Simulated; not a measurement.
# H2Th, PBE: a self-consistent calculation at fixed positions

Program: an electronic-structure code (development build), plane waves with its own PAW datasets. The cell is a known structure type with other elements put in, then strained and with its atoms displaced. It was generated, and needn't be a real material.

## Input

Lengths are in Å, energies in eV and positions fractional. Keys for the starting density, mixing and convergence are left out.

```yaml
crystal:
  lattice:
    - [-0.003271, 2.841199, 2.843329]
    - [2.823067, -0.010642, 2.8507]
    - [2.812062, 2.837565, 0.000364]
  atoms:
    - { symbol: H, position: [0.238985, 0.259946, 0.280112] }
    - { symbol: H, position: [0.777004, 0.696687, 0.677289] }
    - { symbol: Th, position: [0.998035, 0.973082, 0.026156] }
kpoints:
  mp_grid: { grid: [6, 6, 6], shift: [0.0, 0.0, 0.0] }
magnetization:
  spin_polarized: false
scf:
  occupations: { method: fermi_dirac }
  lower_state_search: "off"
hamiltonian:
  pseudopotentials: { kind: paw }
  xc: pbe
basis:
  ecutwfc: 420
```

## Result

- Free energy: -13266.4858 eV per cell, -4422.1619 eV per atom (its zero depends on the PAW datasets)
- Energy extrapolated to zero smearing: -13266.4593 eV per cell
- Valence electrons: 14
- k-points at the start of the run: 112
- Spin: not polarised

Electrons near each atom are the smooth valence density's integral over a sphere (radii in Å: H 0.66, Th 1.40). The spheres may overlap, only waves up to 11 Å⁻¹ are summed, and the values aren't ionic charges.

| Atom | Electrons |
|---|---|
| H 1 | 0.67 |
| H 2 | 0.68 |
| Th 3 | 8.47 |

Long-wave Fourier components of the smooth valence density, as its integral over the cell times exp(-iG·r), in electrons:

| h k l | d, Å | Re | Im |
|---|---|---|---|
| 0 1 0 | 3.287 | 4.03 | 0.71 |
| 1 0 0 | 3.276 | 4.57 | 0.06 |
| 1 1 1 | 3.271 | 4.98 | 0.20 |
| 0 0 1 | 3.270 | 3.79 | -0.79 |
| 1 1 0 | 2.847 | 2.00 | 0.51 |
| 1 0 1 | 2.845 | 2.04 | -0.65 |
| 0 1 1 | 2.819 | 2.25 | -0.32 |
| 0 1 -1 | 2.015 | 2.03 | 0.36 |
| 2 1 1 | 2.010 | 2.04 | 0.19 |
| 1 -1 0 | 2.007 | 2.00 | -0.34 |
| 1 2 1 | 2.006 | 1.82 | 0.48 |
| 1 0 -1 | 2.000 | 1.92 | 0.02 |
| 1 1 2 | 1.997 | 1.72 | 0.10 |
| 1 2 0 | 1.718 | 0.48 | 0.13 |

This state isn't known to be the ground state.
